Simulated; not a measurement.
# Rb2F6Cr2, r2SCAN +U: a self-consistent calculation at fixed positions

Program: an electronic-structure code (development build), plane waves with its own PAW datasets. The cell is a known structure type with other elements put in, at an estimated volume. It was generated, and needn't be a real material.

## Input

Lengths are in Å, energies in eV and positions fractional. Keys for the starting density, mixing and convergence are left out.

```yaml
crystal:
  lattice:
    - [4.21622142, 0.0, 4.21622142]
    - [0.0, 4.21622142, 0.0]
    - [4.21622142, 0.0, -4.21622142]
  atoms:
    - { symbol: Rb, position: [0.0, 0.0, 0.0] }
    - { symbol: Rb, position: [0.5, 0.0, 0.5] }
    - { symbol: F, position: [0.25, 0.5, 0.75] }
    - { symbol: F, position: [0.75, 0.5, 0.25] }
    - { symbol: F, position: [0.0, 0.0, 0.5] }
    - { symbol: F, position: [0.5, 0.0, 0.0] }
    - { symbol: F, position: [0.25, 0.5, 0.25] }
    - { symbol: F, position: [0.75, 0.5, 0.75] }
    - { symbol: Cr, position: [0.0, 0.5, 0.5] }
    - { symbol: Cr, position: [0.5, 0.5, 0.0] }
kpoints:
  mp_grid: { grid: [3, 4, 3], shift: [0.5, 0.0, 0.5] }
magnetization:
  spin_polarized: true
scf:
  occupations: { method: fermi_dirac }
hamiltonian:
  pseudopotentials: { kind: paw }
  xc: r2scan
  hubbard:
    projectors: all-electron-ortho-atomic
    sites: [{ species: Cr, l: d, u_eff: 5.12 }]
basis:
  ecutwfc: 500
```

## Result

- Free energy: -18188.4833 eV per cell, -1818.8483 eV per atom (its zero depends on the PAW datasets)
- Energy extrapolated to zero smearing: -18188.4833 eV per cell
- Valence electrons: 88
- k-points at the start of the run: 19 (the crystal's symmetry wasn't imposed)
- Spin: collinear
- Total spin moment of the cell: about 8.0 μB

Electrons near each atom are the smooth valence density's integral over a sphere (radii in Å: Rb 1.40, F 0.96, Cr 1.40). The spheres may overlap, only waves up to 11 Å⁻¹ are summed, and the values aren't ionic charges. The spin moments are the program's own, from other spheres that don't overlap.

| Atom | Electrons | Spin moment, μB |
|---|---|---|
| Rb 1 | 7.47 | 0.00 |
| Rb 2 | 7.47 | 0.00 |
| F 3 | 6.76 | 0.02 |
| F 4 | 6.76 | 0.02 |
| F 5 | 6.76 | 0.03 |
| F 6 | 6.76 | 0.03 |
| F 7 | 6.76 | 0.02 |
| F 8 | 6.76 | 0.02 |
| Cr 9 | 13.11 | 3.29 |
| Cr 10 | 13.11 | 3.29 |

Long-wave Fourier components of the smooth valence density, as the integral over the cell of the density times exp(-iG·r), in electrons:

| h k l | d, Å | Re | Im |
|---|---|---|---|
| 0 1 0 | 4.216 | -22.9 | 0.00 |
| 1 0 1 | 4.216 | -22.9 | 0.00 |
| 1 0 -1 | 4.216 | -22.9 | 0.00 |
| 0 0 2 | 2.981 | 15.8 | 0.00 |
| 1 1 1 | 2.981 | 15.8 | 0.00 |
| 1 1 -1 | 2.981 | 15.8 | 0.00 |
| 1 -1 1 | 2.981 | 15.8 | 0.00 |
| 1 -1 -1 | 2.981 | 15.8 | 0.00 |
| 2 0 0 | 2.981 | 15.8 | 0.00 |
| 1 0 2 | 2.667 | -0.11 | 0.00 |
| 1 0 -2 | 2.667 | 0.11 | 0.00 |
| 2 0 1 | 2.667 | 0.11 | 0.00 |
| 2 0 -1 | 2.667 | -0.11 | 0.00 |
| 0 1 2 | 2.434 | 18.8 | 0.00 |

This state isn't known to be the ground state.
